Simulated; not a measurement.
# Hg5Ce5LuH2, PBE: a self-consistent calculation at fixed positions

Program: an electronic-structure code (development build), plane waves with its own PAW datasets. The cell is a stack of two films. It was generated, and needn't be a real material.

## Input

Lengths are in Å, energies in eV and positions fractional. Keys for the starting density, mixing and convergence are left out.

```yaml
crystal:
  lattice:
    - [3.811004, -0.006946, -0.022013]
    - [0.009824, -5.364314, -0.022601]
    - [-0.103093, 0.074845, 17.878768]
  atoms:
    - { symbol: Hg, position: [0.673958, 0.455479, 0.086375] }
    - { symbol: Hg, position: [0.737414, 0.942534, 0.268976] }
    - { symbol: Hg, position: [0.681704, 0.43448, 0.429585] }
    - { symbol: Hg, position: [0.763429, 0.958337, 0.622604] }
    - { symbol: Hg, position: [0.770231, 0.451797, 0.794048] }
    - { symbol: Ce, position: [0.204234, 0.916171, 0.087914] }
    - { symbol: Ce, position: [0.209767, 0.440362, 0.262824] }
    - { symbol: Ce, position: [0.261682, 0.946451, 0.436466] }
    - { symbol: Ce, position: [0.266189, 0.438312, 0.604733] }
    - { symbol: Ce, position: [0.271791, 0.926955, 0.780569] }
    - { symbol: Lu, position: [0.651986, 0.070665, 0.927996] }
    - { symbol: H, position: [0.092896, 0.332855, 0.925722] }
    - { symbol: H, position: [0.13642, 0.816168, 0.934847] }
kpoints:
  mp_grid: { grid: [5, 4, 1], shift: [0.5, 0.5, 0.0] }
magnetization:
  spin_polarized: false
scf:
  occupations: { method: fermi_dirac }
  lower_state_search: "off"
hamiltonian:
  pseudopotentials: { kind: paw }
  xc: pbe
basis:
  ecutwfc: 420
```

## Result

- Free energy: -116710.7229 eV per cell, -8977.7479 eV per atom (its zero depends on the PAW datasets)
- Energy extrapolated to zero smearing: -116709.9188 eV per cell
- Valence electrons: 187
- k-points at the start of the run: 10
- Spin: not polarised

Electrons near each atom are the smooth valence density's integral over a sphere (radii in Å: Hg 1.40, Ce 1.40, Lu 1.40, H 0.66). The spheres may overlap, only waves up to 11 Å⁻¹ are summed, and the values aren't ionic charges.

| Atom | Electrons |
|---|---|
| Hg 1 | 18.59 |
| Hg 2 | 18.60 |
| Hg 3 | 18.61 |
| Hg 4 | 18.61 |
| Hg 5 | 18.58 |
| Ce 6 | 9.27 |
| Ce 7 | 9.25 |
| Ce 8 | 9.26 |
| Ce 9 | 9.24 |
| Ce 10 | 9.31 |
| Lu 11 | 22.81 |
| H 12 | 0.58 |
| H 13 | 0.60 |

Long-wave Fourier components of the smooth valence density, as its integral over the cell times exp(-iG·r), in electrons:

| h k l | d, Å | Re | Im |
|---|---|---|---|
| 0 0 1 | 17.877 | 3.21 | 2.44 |
| 0 0 2 | 8.939 | -2.63 | 7.12 |
| 0 0 3 | 5.959 | 1.68 | -1.48 |
| 0 1 0 | 5.364 | 10.9 | -10.9 |
| 0 1 -1 | 5.150 | 1.47 | -14.0 |
| 0 1 1 | 5.126 | 11.4 | 0.27 |
| 0 1 -2 | 4.617 | -10.9 | -14.8 |
| 0 1 2 | 4.583 | 12.1 | -6.37 |
| 0 0 4 | 4.469 | -10.7 | -8.26 |
| 0 1 -3 | 4.003 | 23.7 | -47.2 |
| 0 1 3 | 3.970 | 23.3 | 54.4 |
| 1 0 0 | 3.811 | -19.5 | 54.6 |
| 1 0 -1 | 3.736 | -1.84 | 6.65 |
| 1 0 1 | 3.718 | -12.5 | 10.8 |

This state isn't known to be the ground state.
